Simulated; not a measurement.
# BiKO6Li6, a composed functional: a self-consistent calculation at fixed positions

Program: an electronic-structure code (development build), plane waves with its own PAW datasets. The cell matches entry 1559515 of the Crystallography Open Database, at 0.988 times its volume per atom.

## Input

Lengths are in Å, energies in eV and positions fractional. Keys for the starting density, mixing and convergence are left out.

```yaml
crystal:
  lattice:
    - [4.19120123, 2.41979123, 2.42162388]
    - [-4.19120123, 2.41979123, 2.42162388]
    - [0.0, -4.83958245, 2.42162388]
  atoms:
    - { symbol: Bi, position: [0.0, 0.0, 0.0] }
    - { symbol: K, position: [0.5, 0.5, 0.5] }
    - { symbol: O, position: [0.2781, 0.9103, 0.2781] }
    - { symbol: O, position: [0.2781, 0.2781, 0.9103] }
    - { symbol: O, position: [0.9103, 0.2781, 0.2781] }
    - { symbol: O, position: [0.7219, 0.0897, 0.7219] }
    - { symbol: O, position: [0.0897, 0.7219, 0.7219] }
    - { symbol: O, position: [0.7219, 0.7219, 0.0897] }
    - { symbol: Li, position: [0.6549, 0.3451, 0.0] }
    - { symbol: Li, position: [0.0, 0.6549, 0.3451] }
    - { symbol: Li, position: [0.3451, 0.0, 0.6549] }
    - { symbol: Li, position: [0.3451, 0.6549, 0.0] }
    - { symbol: Li, position: [0.0, 0.3451, 0.6549] }
    - { symbol: Li, position: [0.6549, 0.0, 0.3451] }
kpoints:
  mp_grid: { grid: [4, 4, 4], shift: [0.5, 0.5, 0.5] }
magnetization:
  spin_polarized: false
scf:
  occupations: { method: fermi_dirac, width: 0.0108 }
  lower_state_search: "off"
hamiltonian:
  pseudopotentials: { kind: paw }
  xc: { exchange: { rpbe: 0.28, b88: 0.72 }, correlation: pbe }
basis:
  ecutwfc: 420
```

## Result

- Free energy: -18627.0384 eV per cell, -1330.5027 eV per atom (its zero depends on the PAW datasets)
- Energy extrapolated to zero smearing: -18627.0384 eV per cell
- Valence electrons: 78
- k-points at the start of the run: 10
- Spin: not polarised

Electrons near each atom are the smooth valence density's integral over a sphere (radii in Å: Bi 1.40, K 1.40, O 0.95, Li 1.40). The spheres may overlap, only waves up to 11 Å⁻¹ are summed, and the values aren't ionic charges.

| Atom | Electrons |
|---|---|
| Bi 1 | 13.19 |
| K 2 | 7.86 |
| O 3 | 5.71 |
| O 4 | 5.71 |
| O 5 | 5.71 |
| O 6 | 5.71 |
| O 7 | 5.71 |
| O 8 | 5.71 |
| Li 9 | 3.85 |
| Li 10 | 3.85 |
| Li 11 | 3.85 |
| Li 12 | 3.85 |
| Li 13 | 3.85 |
| Li 14 | 3.85 |

Long-wave Fourier components of the smooth valence density, as its integral over the cell times exp(-iG·r), in electrons:

| h k l | d, Å | Re | Im |
|---|---|---|---|
| 0 0 1 | 5.135 | 9.39 | 0.00 |
| 0 1 0 | 5.135 | 9.39 | 0.00 |
| 1 0 0 | 5.135 | 9.39 | 0.00 |
| 0 1 -1 | 4.191 | 6.22 | 0.00 |
| 1 0 -1 | 4.191 | 6.22 | 0.00 |
| 1 -1 0 | 4.191 | 6.22 | 0.00 |
| 0 1 1 | 3.248 | 11.5 | 0.00 |
| 1 0 1 | 3.248 | 11.5 | 0.00 |
| 1 1 0 | 3.248 | 11.5 | 0.00 |
| 1 1 -1 | 3.247 | 14.5 | 0.00 |
| 1 -1 1 | 3.247 | 14.5 | 0.00 |
| 1 -1 -1 | 3.247 | 14.5 | 0.00 |
| 0 0 2 | 2.567 | -0.02 | 0.00 |
| 0 2 0 | 2.567 | -0.02 | 0.00 |

This state isn't known to be the ground state.
